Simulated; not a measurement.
# Sc2Si2Tb2, PBE: a self-consistent calculation at fixed positions

Program: an electronic-structure code (development build), plane waves with its own PAW datasets. The cell is a known structure type with other elements put in, at an estimated volume. It was generated, and needn't be a real material.

## Input

Lengths are in Å, energies in eV and positions fractional. Keys for the starting density, mixing and convergence are left out.

```yaml
crystal:
  lattice:
    - [0.0, 4.236626, 0.0]
    - [4.236626, 0.0, 0.0]
    - [2.118313, 2.118313, -7.746404]
  atoms:
    - { symbol: Sc, position: [0.5, 0.0, 0.0] }
    - { symbol: Sc, position: [0.0, 0.5, 0.0] }
    - { symbol: Si, position: [0.12, 0.12, 0.76] }
    - { symbol: Si, position: [0.88, 0.88, 0.24] }
    - { symbol: Tb, position: [0.3249, 0.3249, 0.3502] }
    - { symbol: Tb, position: [0.6751, 0.6751, 0.6498] }
kpoints:
  mp_grid: { grid: [5, 5, 3], shift: [0.5, 0.5, 0.5] }
magnetization:
  spin_polarized: false
scf:
  occupations: { method: fermi_dirac }
  lower_state_search: "off"
hamiltonian:
  pseudopotentials: { kind: paw }
  xc: pbe
basis:
  ecutwfc: 420
```

## Result

- Free energy: -25424.3323 eV per cell, -4237.3887 eV per atom (its zero depends on the PAW datasets)
- Energy extrapolated to zero smearing: -25423.4519 eV per cell
- Valence electrons: 68
- k-points at the start of the run: 24
- Spin: not polarised

Electrons near each atom are the smooth valence density's integral over a sphere (radii in Å: Sc 1.40, Si 1.40, Tb 1.40). The spheres may overlap, only waves up to 11 Å⁻¹ are summed, and the values aren't ionic charges.

| Atom | Electrons |
|---|---|
| Sc 1 | 9.64 |
| Sc 2 | 9.64 |
| Si 3 | 3.36 |
| Si 4 | 3.36 |
| Tb 5 | 16.84 |
| Tb 6 | 16.84 |

Long-wave Fourier components of the smooth valence density, as its integral over the cell times exp(-iG·r), in electrons:

| h k l | d, Å | Re | Im |
|---|---|---|---|
| 0 0 1 | 7.746 | -0.06 | 0.00 |
| 0 1 0 | 4.087 | -9.76 | 0.00 |
| 0 1 1 | 4.087 | -9.76 | 0.00 |
| 1 0 0 | 4.087 | -9.76 | 0.00 |
| 1 0 1 | 4.087 | -9.76 | 0.00 |
| 0 0 2 | 3.873 | 2.81 | 0.00 |
| 0 1 2 | 3.275 | 22.6 | 0.00 |
| 0 1 -1 | 3.275 | 22.6 | 0.00 |
| 1 0 2 | 3.275 | 22.6 | 0.00 |
| 1 0 -1 | 3.275 | 22.6 | 0.00 |
| 1 1 1 | 2.996 | 12.9 | 0.00 |
| 1 -1 0 | 2.996 | 12.9 | 0.00 |
| 1 1 0 | 2.794 | -24.7 | 0.00 |
| 1 1 2 | 2.794 | -24.7 | 0.00 |

This state isn't known to be the ground state.
